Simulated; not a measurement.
# Si4Co4Dy2, PBE: a self-consistent calculation at fixed positions

Program: an electronic-structure code (development build), plane waves with its own PAW datasets. The cell matches entry 1541024 of the Crystallography Open Database, at 0.997 times its volume per atom.

## Input

Lengths are in Å, energies in eV and positions fractional. Keys for the starting density, mixing and convergence are left out.

```yaml
crystal:
  lattice:
    - [-3.93246039, 3.93246039, 9.74123191]
    - [1.9662302, -1.9662302, 4.87061596]
    - [1.9662302, 1.9662302, -4.87061596]
  atoms:
    - { symbol: Si, position: [0.19, 0.38, 0.0] }
    - { symbol: Si, position: [0.69, 0.38, 0.0] }
    - { symbol: Si, position: [0.31, 0.62, 0.0] }
    - { symbol: Si, position: [0.81, 0.62, 0.0] }
    - { symbol: Co, position: [0.375, 0.25, 0.5] }
    - { symbol: Co, position: [0.875, 0.25, 0.5] }
    - { symbol: Co, position: [0.125, 0.75, 0.5] }
    - { symbol: Co, position: [0.625, 0.75, 0.5] }
    - { symbol: Dy, position: [0.0, 0.0, 0.0] }
    - { symbol: Dy, position: [0.5, 0.0, 0.0] }
kpoints:
  mp_grid: { grid: [3, 5, 6], shift: [0.0, 0.5, 0.0] }
magnetization:
  spin_polarized: true
scf:
  occupations: { method: fermi_dirac }
hamiltonian:
  pseudopotentials: { kind: paw }
  xc: pbe
basis:
  ecutwfc: 420
```

## Result

- Free energy: -44266.2801 eV per cell, -4426.6280 eV per atom (its zero depends on the PAW datasets)
- Energy extrapolated to zero smearing: -44266.0620 eV per cell
- Valence electrons: 124
- k-points at the start of the run: 46
- Spin: collinear
- Total spin moment of the cell: about 9.8 μB

Electrons near each atom are the smooth valence density's integral over a sphere (radii in Å: Si 1.40, Co 1.39, Dy 1.40). The spheres may overlap, only waves up to 11 Å⁻¹ are summed, and the values aren't ionic charges. The spin moments are the program's own, from other spheres that don't overlap.

| Atom | Electrons | Spin moment, μB |
|---|---|---|
| Si 1 | 3.79 | -0.01 |
| Si 2 | 3.79 | -0.01 |
| Si 3 | 3.79 | -0.01 |
| Si 4 | 3.79 | -0.01 |
| Co 5 | 16.94 | 0.06 |
| Co 6 | 16.94 | 0.06 |
| Co 7 | 16.94 | 0.06 |
| Co 8 | 16.94 | 0.06 |
| Dy 9 | 17.88 | 4.76 |
| Dy 10 | 17.88 | 4.76 |

Long-wave Fourier components of the smooth valence density, as its integral over the cell times exp(-iG·r), in electrons:

| h k l | d, Å | Re | Im |
|---|---|---|---|
| 2 1 -1 | 4.871 | -27.0 | 0.00 |
| 0 1 0 | 3.647 | 23.5 | 0.00 |
| 2 0 -1 | 3.647 | 23.5 | 0.00 |
| 0 1 -1 | 3.647 | 23.5 | 0.00 |
| 2 0 0 | 3.647 | 23.5 | 0.00 |
| 0 0 1 | 2.781 | -21.4 | 0.00 |
| 2 -1 0 | 2.781 | -21.4 | 0.00 |
| 2 2 -2 | 2.504 | 23.1 | 0.00 |
| 2 2 -1 | 2.504 | 23.1 | 0.00 |
| 4 1 -2 | 2.504 | 23.1 | 0.00 |
| 4 1 -1 | 2.504 | 23.1 | 0.00 |
| 4 2 -2 | 2.435 | 63.5 | 0.00 |
| 0 2 -1 | 2.415 | 65.2 | 0.00 |
| 2 1 -2 | 2.415 | 65.2 | 0.00 |

This state isn't known to be the ground state. An open f shell has many self-consistent states, and a run often ends in a higher one.
